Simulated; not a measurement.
# Li2TlZn, PBEsol: a self-consistent calculation at fixed positions

Program: an electronic-structure code (development build), plane waves with its own PAW datasets. The cell is a known structure type with other elements put in, then strained and with its atoms displaced. It was generated, and needn't be a real material.

## Input

Lengths are in Å, energies in eV and positions fractional. Keys for the starting density, mixing and convergence are left out.

```yaml
crystal:
  lattice:
    - [-0.012808, 3.381182, 3.373781]
    - [3.395438, -0.004388, 3.36536]
    - [3.3745, 3.351823, 0.016551]
  atoms:
    - { symbol: Li, position: [0.242771, 0.248893, 0.263274] }
    - { symbol: Li, position: [0.732742, 0.730311, 0.813812] }
    - { symbol: Tl, position: [0.970293, 0.057225, 0.002527] }
    - { symbol: Zn, position: [0.533184, 0.483607, 0.492242] }
kpoints:
  mp_grid: { grid: [5, 5, 5], shift: [0.5, 0.5, 0.5] }
magnetization:
  spin_polarized: false
scf:
  occupations: { method: gaussian, width: 0.054 }
  lower_state_search: "off"
hamiltonian:
  pseudopotentials: { kind: paw }
  xc: pbesol
basis:
  ecutwfc: 420
```

## Result

- Free energy: -14983.1077 eV per cell, -3745.7769 eV per atom (its zero depends on the PAW datasets)
- Energy extrapolated to zero smearing: -14983.1064 eV per cell
- Valence electrons: 31
- k-points at the start of the run: 63
- Spin: not polarised

Electrons near each atom are the smooth valence density's integral over a sphere (radii in Å: Li 1.40, Tl 1.40, Zn 1.40). The spheres may overlap, only waves up to 11 Å⁻¹ are summed, and the values aren't ionic charges.

| Atom | Electrons |
|---|---|
| Li 1 | 2.66 |
| Li 2 | 2.71 |
| Tl 3 | 11.33 |
| Zn 4 | 11.03 |

Long-wave Fourier components of the smooth valence density, as its integral over the cell times exp(-iG·r), in electrons:

| h k l | d, Å | Re | Im |
|---|---|---|---|
| 1 0 0 | 3.915 | -0.88 | 3.59 |
| 0 1 0 | 3.902 | -1.57 | -4.06 |
| 1 1 1 | 3.895 | -1.24 | -1.07 |
| 0 0 1 | 3.870 | -0.15 | -0.77 |
| 0 1 1 | 3.391 | 12.3 | -0.80 |
| 1 0 1 | 3.369 | 12.6 | 0.55 |
| 1 1 0 | 3.361 | 12.6 | -2.85 |
| 1 -1 0 | 2.402 | 14.6 | 0.46 |
| 1 2 1 | 2.390 | 14.8 | -2.43 |
| 2 1 1 | 2.388 | 15.3 | -2.00 |
| 1 0 -1 | 2.384 | 15.0 | 0.16 |
| 1 1 2 | 2.378 | 15.2 | -2.13 |
| 0 1 -1 | 2.370 | 15.0 | -0.38 |
| 1 -1 -1 | 2.048 | -2.35 | 4.51 |

This state isn't known to be the ground state.
